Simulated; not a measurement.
# Cu2Ba2Te6Lu2, PBE: a self-consistent calculation at fixed positions

Program: an electronic-structure code (development build), plane waves with its own PAW datasets. The cell is a known structure type with other elements put in, then strained and with its atoms displaced. It was generated, and needn't be a real material.

## Input

Lengths are in Å, energies in eV and positions fractional. Keys for the starting density, mixing and convergence are left out.

```yaml
crystal:
  lattice:
    - [4.461301, 0.005128, 0.018647]
    - [2.222082, -7.396314, -0.011235]
    - [-0.047823, -0.031558, -11.351116]
  atoms:
    - { symbol: Cu, position: [0.467267, 0.056309, 0.747167] }
    - { symbol: Cu, position: [0.529812, 0.938089, 0.254799] }
    - { symbol: Ba, position: [0.740701, 0.500421, 0.750975] }
    - { symbol: Ba, position: [0.263737, 0.492, 0.250268] }
    - { symbol: Te, position: [0.363065, 0.282932, 0.945939] }
    - { symbol: Te, position: [0.632321, 0.720159, 0.444208] }
    - { symbol: Te, position: [0.64392, 0.720859, 0.053865] }
    - { symbol: Te, position: [0.362756, 0.280561, 0.555464] }
    - { symbol: Lu, position: [0.99561, 0.00567, 7.8e-05] }
    - { symbol: Lu, position: [0.007935, 0.005926, 0.499008] }
    - { symbol: Te, position: [0.055061, 0.86504, 0.750263] }
    - { symbol: Te, position: [0.927767, 0.138609, 0.246518] }
kpoints:
  mp_grid: { grid: [4, 3, 2], shift: [0.0, 0.0, 0.0] }
magnetization:
  spin_polarized: false
scf:
  occupations: { method: fermi_dirac }
  lower_state_search: "off"
hamiltonian:
  pseudopotentials: { kind: paw }
  xc: pbe
basis:
  ecutwfc: 420
```

## Result

- Free energy: -96508.2768 eV per cell, -8042.3564 eV per atom (its zero depends on the PAW datasets)
- Energy extrapolated to zero smearing: -96508.2741 eV per cell
- Valence electrons: 204
- k-points at the start of the run: 14
- Spin: not polarised

Electrons near each atom are the smooth valence density's integral over a sphere (radii in Å: Cu 1.40, Ba 1.40, Te 1.40, Lu 1.40). The spheres may overlap, only waves up to 11 Å⁻¹ are summed, and the values aren't ionic charges.

| Atom | Electrons |
|---|---|
| Cu 1 | 18.39 |
| Cu 2 | 18.38 |
| Ba 3 | 7.33 |
| Ba 4 | 7.33 |
| Te 5 | 14.19 |
| Te 6 | 14.20 |
| Te 7 | 14.18 |
| Te 8 | 14.20 |
| Lu 9 | 22.75 |
| Lu 10 | 22.73 |
| Te 11 | 14.27 |
| Te 12 | 14.27 |

Long-wave Fourier components of the smooth valence density, as its integral over the cell times exp(-iG·r), in electrons:

| h k l | d, Å | Re | Im |
|---|---|---|---|
| 0 0 1 | 11.351 | -0.37 | -0.17 |
| 0 1 0 | 7.399 | 71.5 | -1.58 |
| 0 1 1 | 6.214 | 9.09 | -0.01 |
| 0 1 -1 | 6.183 | -10.6 | -0.40 |
| 0 0 2 | 5.675 | 9.81 | 0.31 |
| 0 1 2 | 4.515 | -3.36 | -1.49 |
| 0 1 -2 | 4.491 | -0.54 | -1.56 |
| 1 0 0 | 4.274 | -2.11 | 0.55 |
| 1 1 0 | 4.269 | -0.27 | -1.53 |
| 1 0 -1 | 4.013 | -15.5 | 1.67 |
| 1 1 -1 | 4.004 | 18.6 | 2.62 |
| 1 0 1 | 3.987 | 18.7 | 2.71 |
| 1 1 1 | 3.987 | -17.5 | 1.62 |
| 0 0 3 | 3.784 | 2.05 | -0.46 |

This state isn't known to be the ground state.
